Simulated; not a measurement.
# Mn2Cl2Cs2, LDA with spin-orbit coupling: a self-consistent calculation at fixed positions

Program: an electronic-structure code (development build), plane waves with its own PAW datasets. The cell is a known structure type with other elements put in, then strained and with its atoms displaced. It was generated, and needn't be a real material.

## Input

Lengths are in Å, energies in eV and positions fractional. Keys for the starting density, mixing and convergence are left out.

```yaml
crystal:
  lattice:
    - [4.449646, 0.077147, 0.012589]
    - [0.077147, 4.637127, 0.002016]
    - [0.023476, 0.00376, 8.437664]
  atoms:
    - { symbol: Mn, position: [0.002164, 0.995511, 0.00264], spin: 4.5, spin_axis: [0.00278, 0.00045, 1.0] }
    - { symbol: Mn, position: [0.50118, 0.504782, 0.002645], spin: 4.5, spin_axis: [0.00278, 0.00045, 1.0] }
    - { symbol: Cl, position: [0.989925, 0.500616, 0.172623] }
    - { symbol: Cl, position: [0.49625, 0.993414, 0.829158] }
    - { symbol: Cs, position: [0.005204, 0.499494, 0.639829] }
    - { symbol: Cs, position: [0.493429, 0.991641, 0.357883] }
kpoints:
  mp_grid: { grid: [4, 4, 2], shift: [0.0, 0.0, 0.5] }
magnetization:
  noncollinear: true
  spin_orbit: true
scf:
  occupations: { method: fermi_dirac }
hamiltonian:
  pseudopotentials: { kind: paw_fr }
  xc: lda
basis:
  ecutwfc: 420
```

## Result

- Free energy: -20788.0765 eV per cell, -3464.6794 eV per atom (its zero depends on the PAW datasets)
- Energy extrapolated to zero smearing: -20787.9742 eV per cell
- Valence electrons: 62
- k-points at the start of the run: 32
- Spin: spinor wavefunctions
- Total spin moment of the cell: about (0.0, 0.0, 7.7) μB

Electrons near each atom are the smooth valence density's integral over a sphere (radii in Å: Mn 1.40, Cl 1.28, Cs 1.40). The spheres may overlap, only waves up to 11 Å⁻¹ are summed, and the values aren't ionic charges. The spin moments are the program's own, under a smooth weight round each atom that overlaps its neighbours', so an atom can show some of a neighbour's spin and they needn't add up to the total.

| Atom | Electrons | Spin moment (x, y, z), μB |
|---|---|---|
| Mn 1 | 13.95 | 0.01, 0.00, 3.45 |
| Mn 2 | 13.96 | 0.01, 0.00, 3.45 |
| Cl 3 | 6.17 | 0.00, 0.00, 0.08 |
| Cl 4 | 6.17 | 0.00, 0.00, 0.08 |
| Cs 5 | 6.68 | 0.00, 0.00, -0.02 |
| Cs 6 | 6.68 | 0.00, 0.00, -0.02 |

Long-wave Fourier components of the smooth valence density, as its integral over the cell times exp(-iG·r), in electrons:

| h k l | d, Å | Re | Im |
|---|---|---|---|
| 0 0 1 | 8.438 | 24.9 | -0.58 |
| 0 1 0 | 4.635 | 0.00 | 1.25 |
| 1 0 0 | 4.448 | -0.02 | -0.26 |
| 0 0 2 | 4.219 | 17.0 | -0.78 |
| 0 1 1 | 4.064 | 0.16 | 1.76 |
| 0 1 -1 | 4.061 | 0.04 | -0.44 |
| 1 0 1 | 3.944 | 0.22 | -0.94 |
| 1 0 -1 | 3.925 | -0.43 | 1.40 |
| 1 1 0 | 3.265 | 7.01 | -0.97 |
| 1 -1 0 | 3.156 | 7.24 | -0.24 |
| 0 1 2 | 3.121 | -0.28 | 12.7 |
| 0 1 -2 | 3.119 | 0.24 | -11.7 |
| 1 0 2 | 3.069 | 0.29 | -12.0 |
| 1 0 -2 | 3.052 | -0.25 | 11.7 |

This state isn't known to be the ground state.
